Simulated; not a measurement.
# TmGe2Ru2, r2SCAN: a self-consistent calculation at fixed positions

Program: an electronic-structure code (development build), plane waves with its own PAW datasets. The cell is a known structure type with other elements put in, at an estimated volume. It was generated, and needn't be a real material.

## Input

Lengths are in Å, energies in eV and positions fractional. Keys for the starting density, mixing and convergence are left out.

```yaml
crystal:
  lattice:
    - [0.0, 4.275485, 0.0]
    - [4.275485, 0.0, 0.0]
    - [2.137742, 2.137742, -4.886357]
  atoms:
    - { symbol: Tm, position: [0.0, 0.0, 0.0] }
    - { symbol: Ge, position: [0.375, 0.375, 0.25] }
    - { symbol: Ge, position: [0.625, 0.625, 0.75] }
    - { symbol: Ru, position: [0.75, 0.25, 0.5] }
    - { symbol: Ru, position: [0.25, 0.75, 0.5] }
kpoints:
  mp_grid: { grid: [5, 5, 4], shift: [0.5, 0.5, 0.5] }
magnetization:
  spin_polarized: false
scf:
  occupations: { method: fermi_dirac, width: 0.0475 }
  lower_state_search: standard
hamiltonian:
  pseudopotentials: { kind: paw }
  xc: r2scan
basis:
  ecutwfc: 500
```

## Result

- Free energy: -33312.1082 eV per cell, -6662.4216 eV per atom (its zero depends on the PAW datasets)
- Energy extrapolated to zero smearing: -33312.0438 eV per cell
- Valence electrons: 83
- k-points at the start of the run: 50 (the crystal's symmetry wasn't imposed)
- Spin: not polarised

Electrons near each atom are the smooth valence density's integral over a sphere (radii in Å: Tm 1.40, Ge 1.40, Ru 1.40). The spheres may overlap, only waves up to 11 Å⁻¹ are summed, and the values aren't ionic charges.

| Atom | Electrons |
|---|---|
| Tm 1 | 20.77 |
| Ge 2 | 13.47 |
| Ge 3 | 13.47 |
| Ru 4 | 15.34 |
| Ru 5 | 15.34 |

Long-wave Fourier components of the smooth valence density, as its integral over the cell times exp(-iG·r), in electrons:

| h k l | d, Å | Re | Im |
|---|---|---|---|
| 0 0 1 | 4.886 | -6.93 | 0.00 |
| 0 1 0 | 3.917 | 2.33 | 0.00 |
| 1 0 0 | 3.917 | 2.33 | 0.00 |
| 0 1 1 | 3.917 | 2.33 | 0.00 |
| 1 0 1 | 3.917 | 2.33 | 0.00 |
| 1 -1 0 | 3.023 | 15.8 | 0.00 |
| 1 1 1 | 3.023 | 15.8 | 0.00 |
| 0 1 -1 | 2.591 | 26.9 | 0.00 |
| 1 0 -1 | 2.591 | 26.9 | 0.00 |
| 0 1 2 | 2.591 | 26.9 | 0.00 |
| 1 0 2 | 2.591 | 26.9 | 0.00 |
| 1 1 0 | 2.571 | 30.8 | 0.00 |
| 1 -1 1 | 2.571 | 30.8 | 0.00 |
| 1 -1 -1 | 2.571 | 30.8 | 0.00 |

This state isn't known to be the ground state.
